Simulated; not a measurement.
# AuFeO2, PBE: a self-consistent calculation at fixed positions

Program: an electronic-structure code (development build), plane waves with its own PAW datasets. The cell is a known structure type with other elements put in, then strained and with its atoms displaced. It was generated, and needn't be a real material.

## Input

Lengths are in Å, energies in eV and positions fractional. Keys for the starting density, mixing and convergence are left out.

```yaml
crystal:
  lattice:
    - [0.811979, -2.965511, -0.023075]
    - [0.030694, 1.57266, -2.620872]
    - [5.246902, 2.904212, -0.084525]
  atoms:
    - { symbol: Au, position: [0.009715, 0.963951, 0.998017] }
    - { symbol: Fe, position: [0.445454, 0.46039, 0.511101] }
    - { symbol: O, position: [0.095646, 0.888643, 0.325804] }
    - { symbol: O, position: [0.835957, 0.028639, 0.654152] }
kpoints:
  mp_grid: { grid: [7, 7, 3], shift: [0.0, 0.5, 0.5] }
magnetization:
  spin_polarized: false
scf:
  occupations: { method: fermi_dirac }
  lower_state_search: "off"
hamiltonian:
  pseudopotentials: { kind: paw }
  xc: pbe
basis:
  ecutwfc: 420
```

## Result

- Free energy: -18761.9064 eV per cell, -4690.4766 eV per atom (its zero depends on the PAW datasets)
- Energy extrapolated to zero smearing: -18761.8247 eV per cell
- Valence electrons: 47
- k-points at the start of the run: 74
- Spin: not polarised

Electrons near each atom are the smooth valence density's integral over a sphere (radii in Å: Au 1.40, Fe 1.40, O 0.95). The spheres may overlap, only waves up to 11 Å⁻¹ are summed, and the values aren't ionic charges.

| Atom | Electrons |
|---|---|
| Au 1 | 18.16 |
| Fe 2 | 16.28 |
| O 3 | 5.72 |
| O 4 | 5.74 |

Long-wave Fourier components of the smooth valence density, as its integral over the cell times exp(-iG·r), in electrons:

| h k l | d, Å | Re | Im |
|---|---|---|---|
| 0 0 1 | 5.730 | -3.51 | 0.83 |
| 0 0 2 | 2.865 | 18.3 | -1.73 |
| 1 0 0 | 2.664 | 5.74 | -3.01 |
| 0 1 0 | 2.624 | 6.72 | 1.55 |
| 1 -1 -1 | 2.613 | 4.55 | -5.27 |
| 0 1 1 | 2.571 | 19.1 | 3.94 |
| 1 0 -1 | 2.540 | 21.3 | 3.71 |
| 1 -1 0 | 2.527 | 21.9 | -1.91 |
| 1 0 1 | 2.309 | 11.3 | 0.25 |
| 1 -1 -2 | 2.251 | 10.4 | 0.74 |
| 0 1 -1 | 2.236 | 11.4 | 3.58 |
| 0 1 2 | 2.140 | -6.06 | -0.97 |
| 1 -1 1 | 2.096 | -7.62 | -2.40 |
| 1 0 -2 | 2.084 | -6.25 | -5.26 |

This state isn't known to be the ground state.
